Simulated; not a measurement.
# Ca2B6Be2, a composed functional: a self-consistent calculation at fixed positions

Program: an electronic-structure code (development build), plane waves with its own PAW datasets. The cell is a known structure type with other elements put in, at an estimated volume, with no exact symmetry. It was generated, and needn't be a real material.

## Input

Lengths are in Å, energies in eV and positions fractional. Keys for the starting density, mixing and convergence are left out.

```yaml
crystal:
  lattice:
    - [5.04109233, -0.16210404, 0.04484867]
    - [-2.66093269, 4.34114749, -0.05627931]
    - [0.04495441, -0.03918522, 4.96988775]
  atoms:
    - { symbol: Ca, position: [0.313182, 0.66167, 0.258403] }
    - { symbol: Ca, position: [0.663307, 0.3675, 0.742954] }
    - { symbol: B, position: [0.761817, 0.529891, 0.231778] }
    - { symbol: B, position: [0.228489, 0.75651, 0.77791] }
    - { symbol: B, position: [0.449019, 0.244727, 0.239963] }
    - { symbol: B, position: [0.235861, 0.438769, 0.749191] }
    - { symbol: B, position: [0.788574, 0.247583, 0.278074] }
    - { symbol: B, position: [0.538514, 0.76759, 0.743883] }
    - { symbol: Be, position: [0.015087, 0.037871, 0.020744] }
    - { symbol: Be, position: [0.006885, 0.010157, 0.476855] }
kpoints:
  mp_grid: { grid: [4, 4, 4], shift: [0.5, 0.5, 0.0] }
magnetization:
  spin_polarized: false
scf:
  occupations: { method: methfessel_paxton, width: 0.0167 }
  lower_state_search: "off"
hamiltonian:
  pseudopotentials: { kind: paw }
  xc: { exchange: r2scan, correlation: pbe }
basis:
  ecutwfc: 500
```

## Result

- Free energy: -4765.3806 eV per cell, -476.5381 eV per atom (its zero depends on the PAW datasets)
- Energy extrapolated to zero smearing: -4765.3805 eV per cell
- Valence electrons: 42
- k-points at the start of the run: 32
- Spin: not polarised

Electrons near each atom are the smooth valence density's integral over a sphere (radii in Å: Ca 1.40, B 1.15, Be 1.31). The spheres may overlap, only waves up to 11 Å⁻¹ are summed, and the values aren't ionic charges.

| Atom | Electrons |
|---|---|
| Ca 1 | 8.89 |
| Ca 2 | 8.89 |
| B 3 | 3.54 |
| B 4 | 3.23 |
| B 5 | 3.37 |
| B 6 | 3.33 |
| B 7 | 3.22 |
| B 8 | 3.39 |
| Be 9 | 1.83 |
| Be 10 | 1.80 |

Long-wave Fourier components of the smooth valence density, as its integral over the cell times exp(-iG·r), in electrons:

| h k l | d, Å | Re | Im |
|---|---|---|---|
| 0 0 1 | 4.969 | -0.45 | -0.34 |
| 1 -1 0 | 4.460 | -6.63 | -0.74 |
| 0 1 0 | 4.253 | -10.3 | 0.04 |
| 1 0 0 | 4.213 | -7.36 | -0.84 |
| 1 -1 1 | 3.358 | 5.52 | 1.23 |
| 1 -1 -1 | 3.282 | -4.88 | -2.03 |
| 0 1 -1 | 3.255 | -3.99 | 1.03 |
| 1 0 1 | 3.225 | -5.14 | -1.58 |
| 0 1 1 | 3.207 | 4.28 | -0.56 |
| 1 0 -1 | 3.203 | 5.58 | 0.81 |
| 1 -2 0 | 2.542 | 10.5 | 3.13 |
| 2 -1 0 | 2.516 | 10.2 | 2.01 |
| 0 0 2 | 2.484 | -15.1 | 0.37 |
| 1 1 0 | 2.405 | 10.1 | -0.61 |

This state isn't known to be the ground state.
